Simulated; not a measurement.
# H8Fe4Mn4, PBE +U: a self-consistent calculation at fixed positions

Program: an electronic-structure code (development build), plane waves with its own PAW datasets. The cell is a known structure type with other elements put in, at an estimated volume. It was generated, and needn't be a real material.

## Input

Lengths are in Å, energies in eV and positions fractional. Keys for the starting density, mixing and convergence are left out.

```yaml
crystal:
  lattice:
    - [4.11786022, 4.64608928, 0.0]
    - [5.26703178, -4.64608928, 0.0]
    - [0.0, 0.0, 2.8256333]
  atoms:
    - { symbol: H, position: [0.0, 0.0, 0.0] }
    - { symbol: H, position: [0.5, 0.5, 0.0] }
    - { symbol: Fe, position: [0.2525, 0.0215, 0.5], spin: 4.0 }
    - { symbol: Fe, position: [0.7525, 0.5215, 0.5], spin: 4.0 }
    - { symbol: Fe, position: [0.2475, 0.4785, 0.5], spin: 4.0 }
    - { symbol: Fe, position: [0.7475, 0.9785, 0.5], spin: 4.0 }
    - { symbol: H, position: [0.25, 0.25, 0.0] }
    - { symbol: H, position: [0.75, 0.75, 0.0] }
    - { symbol: H, position: [0.25, 0.75, 0.5] }
    - { symbol: H, position: [0.75, 0.25, 0.5] }
    - { symbol: H, position: [0.0, 0.5, 0.0] }
    - { symbol: H, position: [0.5, 0.0, 0.0] }
    - { symbol: Mn, position: [0.468, 0.732, 0.0], spin: -4.5 }
    - { symbol: Mn, position: [0.968, 0.232, 0.0], spin: -4.5 }
    - { symbol: Mn, position: [0.032, 0.768, 0.0], spin: -4.5 }
    - { symbol: Mn, position: [0.532, 0.268, 0.0], spin: -4.5 }
kpoints:
  mp_grid: { grid: [3, 3, 6], shift: [0.0, 0.5, 0.5] }
magnetization:
  spin_polarized: true
scf:
  occupations: { method: fermi_dirac }
hamiltonian:
  pseudopotentials: { kind: paw }
  xc: pbe
  hubbard:
    projectors: all-electron-ortho-atomic
    sites:
      - { species: Fe, l: d, u_eff: 2.47 }
      - { species: Mn, l: d, u_eff: 5.96 }
basis:
  ecutwfc: 420
```

## Result

- Free energy: -33623.1219 eV per cell, -2101.4451 eV per atom (its zero depends on the PAW datasets)
- Energy extrapolated to zero smearing: -33623.0506 eV per cell
- Valence electrons: 132
- k-points at the start of the run: 27 (the crystal's symmetry wasn't imposed)
- Spin: collinear
- Total spin moment of the cell: about -26.0 μB

Electrons near each atom are the smooth valence density's integral over a sphere (radii in Å: H 0.66, Fe 1.40, Mn 1.40). The spheres may overlap, only waves up to 11 Å⁻¹ are summed, and the values aren't ionic charges. The spin moments are the program's own, from other spheres that don't overlap.

| Atom | Electrons | Spin moment, μB |
|---|---|---|
| H 1 | 0.76 | 0.02 |
| H 2 | 0.76 | 0.02 |
| Fe 3 | 15.70 | -2.28 |
| Fe 4 | 15.70 | -2.28 |
| Fe 5 | 15.70 | -2.28 |
| Fe 6 | 15.70 | -2.28 |
| H 7 | 0.69 | 0.03 |
| H 8 | 0.69 | 0.03 |
| H 9 | 0.72 | 0.02 |
| H 10 | 0.72 | 0.02 |
| H 11 | 0.66 | 0.02 |
| H 12 | 0.66 | 0.02 |
| Mn 13 | 14.69 | -3.09 |
| Mn 14 | 14.69 | -3.09 |
| Mn 15 | 14.69 | -3.09 |
| Mn 16 | 14.69 | -3.09 |

Long-wave Fourier components of the smooth valence density, as its integral over the cell times exp(-iG·r), in electrons:

| h k l | d, Å | Re | Im |
|---|---|---|---|
| 1 1 0 | 4.657 | 7.37 | 0.00 |
| 1 -1 0 | 4.646 | 2.18 | 0.00 |
| 0 2 0 | 3.512 | 3.91 | 0.00 |
| 2 0 0 | 3.104 | -7.89 | 0.00 |
| 0 0 1 | 2.826 | -1.84 | 0.00 |
| 1 1 1 | 2.416 | 14.9 | 0.00 |
| 1 1 -1 | 2.416 | 14.9 | 0.00 |
| 1 -1 1 | 2.414 | -5.70 | 0.00 |
| 1 -1 -1 | 2.414 | -5.70 | 0.00 |
| 2 2 0 | 2.329 | -60.6 | 0.00 |
| 2 -2 0 | 2.323 | -67.2 | 0.00 |
| 0 2 1 | 2.201 | -65.6 | 0.00 |
| 0 2 -1 | 2.201 | -65.6 | 0.00 |
| 1 3 0 | 2.192 | -31.6 | 0.00 |

This state isn't known to be the ground state.
